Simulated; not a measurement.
# Er2H2, PBE: a self-consistent calculation at fixed positions

Program: an electronic-structure code (development build), plane waves with its own PAW datasets. The cell is a known structure type with other elements put in, at an estimated volume. It was generated, and needn't be a real material.

## Input

Lengths are in Å, energies in eV and positions fractional. Keys for the starting density, mixing and convergence are left out.

```yaml
crystal:
  lattice:
    - [3.1914847, 3.1914847, 0.0]
    - [0.0, 3.1914847, 3.1914847]
    - [3.1914847, 0.0, 3.1914847]
  atoms:
    - { symbol: Er, position: [0.25, 0.25, 0.25] }
    - { symbol: Er, position: [0.75, 0.75, 0.75] }
    - { symbol: H, position: [0.0, 0.0, 0.0] }
    - { symbol: H, position: [0.5, 0.5, 0.5] }
kpoints:
  mp_grid: { grid: [5, 5, 5], shift: [0.0, 0.0, 0.0] }
magnetization:
  spin_polarized: true
scf:
  occupations: { method: methfessel_paxton, width: 0.0137 }
hamiltonian:
  pseudopotentials: { kind: paw }
  xc: pbe
basis:
  ecutwfc: 420
```

## Result

- Free energy: -24205.4153 eV per cell, -6051.3538 eV per atom (its zero depends on the PAW datasets)
- Energy extrapolated to zero smearing: -24205.4151 eV per cell
- Valence electrons: 46
- k-points at the start of the run: 63 (the crystal's symmetry wasn't imposed)
- Spin: collinear
- Total spin moment of the cell: about 5.4 μB

Electrons near each atom are the smooth valence density's integral over a sphere (radii in Å: Er 1.40, H 0.66). The spheres may overlap, only waves up to 11 Å⁻¹ are summed, and the values aren't ionic charges. The spin moments are the program's own, from other spheres that don't overlap.

| Atom | Electrons | Spin moment, μB |
|---|---|---|
| Er 1 | 20.04 | 2.52 |
| Er 2 | 20.04 | 2.52 |
| H 3 | 0.56 | 0.01 |
| H 4 | 0.56 | 0.01 |

Long-wave Fourier components of the smooth valence density, as its integral over the cell times exp(-iG·r), in electrons:

| h k l | d, Å | Re | Im |
|---|---|---|---|
| 0 1 1 | 3.192 | -28.7 | 0.00 |
| 1 0 1 | 3.192 | -28.7 | 0.00 |
| 1 1 0 | 3.192 | -28.7 | 0.00 |
| 0 1 -1 | 2.257 | 24.2 | 0.00 |
| 1 0 -1 | 2.257 | 24.2 | 0.00 |
| 1 1 2 | 2.257 | 24.2 | 0.00 |
| 1 2 1 | 2.257 | 24.2 | 0.00 |
| 1 -1 0 | 2.257 | 24.2 | 0.00 |
| 2 1 1 | 2.257 | 24.2 | 0.00 |
| 0 0 2 | 1.843 | -17.8 | 0.00 |
| 0 2 0 | 1.843 | -17.8 | 0.00 |
| 2 0 0 | 1.843 | -17.8 | 0.00 |
| 2 2 2 | 1.843 | -17.8 | 0.00 |
| 0 2 2 | 1.596 | 15.5 | 0.00 |

A later search on this cell and these settings reached a state 2.3 meV per atom lower, so the state above isn't the ground state. An open f shell has many self-consistent states, and a run often ends in a higher one.
